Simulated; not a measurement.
# Li2Br2AlC, BLYP: a self-consistent calculation at fixed positions

Program: an electronic-structure code (development build), plane waves with its own PAW datasets. The cell is a known structure type with other elements put in, then strained and with its atoms displaced. It was generated, and needn't be a real material.

## Input

Lengths are in Å, energies in eV and positions fractional. Keys for the starting density, mixing and convergence are left out.

```yaml
crystal:
  lattice:
    - [-2.152176, 2.995851, 4.655945]
    - [4.272571, 0.036314, -0.039058]
    - [2.205258, 3.070652, -4.681837]
  atoms:
    - { symbol: Li, position: [0.195907, 0.697784, 0.818238] }
    - { symbol: Li, position: [0.805772, 0.301309, 0.172737] }
    - { symbol: Br, position: [0.294079, 0.98168, 0.300498] }
    - { symbol: Br, position: [0.686527, 0.951217, 0.699774] }
    - { symbol: Al, position: [0.481305, 0.486621, 0.486509] }
    - { symbol: C, position: [0.001768, 0.045138, 0.982754] }
kpoints:
  mp_grid: { grid: [4, 5, 4], shift: [0.5, 0.5, 0.0] }
magnetization:
  spin_polarized: false
scf:
  occupations: { method: fermi_dirac }
  lower_state_search: "off"
hamiltonian:
  pseudopotentials: { kind: paw }
  xc: blyp
basis:
  ecutwfc: 420
```

## Result

- Free energy: -6783.7229 eV per cell, -1130.6205 eV per atom (its zero depends on the PAW datasets)
- Energy extrapolated to zero smearing: -6783.6753 eV per cell
- Valence electrons: 27
- k-points at the start of the run: 40
- Spin: not polarised

Electrons near each atom are the smooth valence density's integral over a sphere (radii in Å: Li 1.40, Br 1.40, Al 1.40, C 1.06). The spheres may overlap, only waves up to 11 Å⁻¹ are summed, and the values aren't ionic charges.

| Atom | Electrons |
|---|---|
| Li 1 | 2.35 |
| Li 2 | 2.30 |
| Br 3 | 6.68 |
| Br 4 | 6.66 |
| Al 5 | 2.31 |
| C 6 | 3.88 |

Long-wave Fourier components of the smooth valence density, as its integral over the cell times exp(-iG·r), in electrons:

| h k l | d, Å | Re | Im |
|---|---|---|---|
| 0 0 1 | 5.099 | 0.61 | 0.34 |
| 1 0 0 | 5.061 | -0.02 | -0.50 |
| 1 0 -1 | 4.649 | 11.2 | 0.29 |
| 1 -1 -1 | 3.909 | 7.93 | -0.49 |
| 0 1 0 | 3.855 | 8.21 | 0.69 |
| 0 1 1 | 3.521 | -2.91 | -1.14 |
| 1 -1 0 | 3.465 | -1.93 | 1.18 |
| 1 0 1 | 3.033 | 2.44 | 0.21 |
| 1 -1 -2 | 2.834 | 2.61 | 0.26 |
| 2 -1 -1 | 2.792 | 3.41 | 0.39 |
| 1 1 0 | 2.780 | 2.97 | -1.22 |
| 1 0 -2 | 2.769 | -2.87 | -0.34 |
| 0 1 -1 | 2.765 | 3.54 | -1.16 |
| 2 0 -1 | 2.751 | -2.96 | -0.39 |

This state isn't known to be the ground state.
